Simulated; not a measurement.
# Hf2O4ClSm, PBE: a self-consistent calculation at fixed positions

Program: an electronic-structure code (development build), plane waves with its own PAW datasets. The cell is a known structure type with other elements put in, then strained and with its atoms displaced. It was generated, and needn't be a real material.

## Input

Lengths are in Å, energies in eV and positions fractional. Keys for the starting density, mixing and convergence are left out.

```yaml
crystal:
  lattice:
    - [3.652643, -0.124836, 0.074893]
    - [-0.124836, 3.645776, 0.002777]
    - [0.182483, 0.006766, 8.933233]
  atoms:
    - { symbol: Hf, position: [0.499048, 0.492283, 0.738224] }
    - { symbol: Hf, position: [0.501152, 0.504373, 0.266738] }
    - { symbol: O, position: [0.49596, 0.994655, 0.852417] }
    - { symbol: O, position: [0.006834, 0.505057, 0.857302] }
    - { symbol: O, position: [0.491918, 0.99606, 0.149641] }
    - { symbol: O, position: [0.011695, 0.483441, 0.147241] }
    - { symbol: Cl, position: [0.996877, 0.998834, 0.49871] }
    - { symbol: Sm, position: [0.003545, 1.3e-05, 0.001452] }
kpoints:
  mp_grid: { grid: [5, 5, 2], shift: [0.0, 0.5, 0.5] }
magnetization:
  spin_polarized: false
scf:
  occupations: { method: fermi_dirac }
  lower_state_search: "off"
hamiltonian:
  pseudopotentials: { kind: paw }
  xc: pbe
basis:
  ecutwfc: 420
```

## Result

- Free energy: -43041.9177 eV per cell, -5380.2397 eV per atom (its zero depends on the PAW datasets)
- Energy extrapolated to zero smearing: -43041.5647 eV per cell
- Valence electrons: 99
- k-points at the start of the run: 25
- Spin: not polarised

Electrons near each atom are the smooth valence density's integral over a sphere (radii in Å: Hf 1.40, O 0.95, Cl 1.28, Sm 1.40). The spheres may overlap, only waves up to 11 Å⁻¹ are summed, and the values aren't ionic charges.

| Atom | Electrons |
|---|---|
| Hf 1 | 24.15 |
| Hf 2 | 24.10 |
| O 3 | 5.82 |
| O 4 | 5.82 |
| O 5 | 5.81 |
| O 6 | 5.81 |
| Cl 7 | 6.13 |
| Sm 8 | 14.24 |

Long-wave Fourier components of the smooth valence density, as its integral over the cell times exp(-iG·r), in electrons:

| h k l | d, Å | Re | Im |
|---|---|---|---|
| 0 0 1 | 8.928 | 17.9 | -0.27 |
| 0 0 2 | 4.464 | -30.2 | 1.27 |
| 1 0 0 | 3.644 | -24.0 | -1.09 |
| 0 1 0 | 3.639 | -23.9 | -0.45 |
| 1 0 1 | 3.423 | 9.33 | -1.09 |
| 0 1 1 | 3.374 | 9.74 | -0.20 |
| 0 1 -1 | 3.366 | 8.01 | 0.08 |
| 1 0 -1 | 3.326 | 9.10 | -0.62 |
| 0 0 3 | 2.976 | -2.81 | -0.21 |
| 1 0 2 | 2.881 | 45.0 | -1.01 |
| 0 1 2 | 2.826 | 42.9 | -0.77 |
| 0 1 -2 | 2.816 | 44.4 | 1.56 |
| 1 0 -2 | 2.768 | 44.1 | 1.16 |
| 1 -1 0 | 2.668 | 26.0 | 0.23 |

This state isn't known to be the ground state.
